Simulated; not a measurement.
# In5CoHo, a composed functional: a self-consistent calculation at fixed positions

Program: an electronic-structure code (development build), plane waves with its own PAW datasets. The cell is a known structure type with other elements put in, at an estimated volume. It was generated, and needn't be a real material.

## Input

Lengths are in Å, energies in eV and positions fractional. Keys for the starting density, mixing and convergence are left out.

```yaml
crystal:
  lattice:
    - [4.54769355, 0.0, 0.0]
    - [0.0, 4.54769355, 0.0]
    - [0.0, 0.0, 7.28688299]
  atoms:
    - { symbol: In, position: [0.5, 0.5, 0.0] }
    - { symbol: Co, position: [0.0, 0.0, 0.5] }
    - { symbol: In, position: [0.5, 0.0, 0.29974] }
    - { symbol: In, position: [0.0, 0.5, 0.29974] }
    - { symbol: In, position: [0.5, 0.0, 0.70026] }
    - { symbol: In, position: [0.0, 0.5, 0.70026] }
    - { symbol: Ho, position: [0.0, 0.0, 0.0] }
kpoints:
  mp_grid: { grid: [4, 4, 3], shift: [0.0, 0.0, 0.0] }
magnetization:
  spin_polarized: false
scf:
  occupations: { method: fermi_dirac }
  lower_state_search: "off"
hamiltonian:
  pseudopotentials: { kind: paw }
  xc: { exchange: { slater: 0.64, rpbe: 0.36 }, correlation: pbe }
basis:
  ecutwfc: 420
```

## Result

- Free energy: -43578.3500 eV per cell, -6225.4786 eV per atom (its zero depends on the PAW datasets)
- Energy extrapolated to zero smearing: -43577.9956 eV per cell
- Valence electrons: 103
- k-points at the start of the run: 12
- Spin: not polarised

Electrons near each atom are the smooth valence density's integral over a sphere (radii in Å: In 1.40, Co 1.39, Ho 1.40). The spheres may overlap, only waves up to 11 Å⁻¹ are summed, and the values aren't ionic charges.

| Atom | Electrons |
|---|---|
| In 1 | 11.53 |
| Co 2 | 16.62 |
| In 3 | 11.56 |
| In 4 | 11.56 |
| In 5 | 11.56 |
| In 6 | 11.56 |
| Ho 7 | 19.04 |

Long-wave Fourier components of the smooth valence density, as its integral over the cell times exp(-iG·r), in electrons:

| h k l | d, Å | Re | Im |
|---|---|---|---|
| 0 0 1 | 7.287 | 0.42 | 0.00 |
| 0 1 0 | 4.548 | 21.8 | 0.00 |
| 1 0 0 | 4.548 | 21.8 | 0.00 |
| 0 1 1 | 3.858 | -7.51 | 0.00 |
| 0 1 -1 | 3.858 | -7.51 | 0.00 |
| 1 0 1 | 3.858 | -7.51 | 0.00 |
| 1 0 -1 | 3.858 | -7.51 | 0.00 |
| 0 0 2 | 3.643 | 9.44 | 0.00 |
| 1 1 0 | 3.216 | 3.21 | 0.00 |
| 1 -1 0 | 3.216 | 3.21 | 0.00 |
| 1 1 1 | 2.942 | 17.4 | 0.00 |
| 1 1 -1 | 2.942 | 17.4 | 0.00 |
| 1 -1 1 | 2.942 | 17.4 | 0.00 |
| 1 -1 -1 | 2.942 | 17.4 | 0.00 |

This state isn't known to be the ground state.
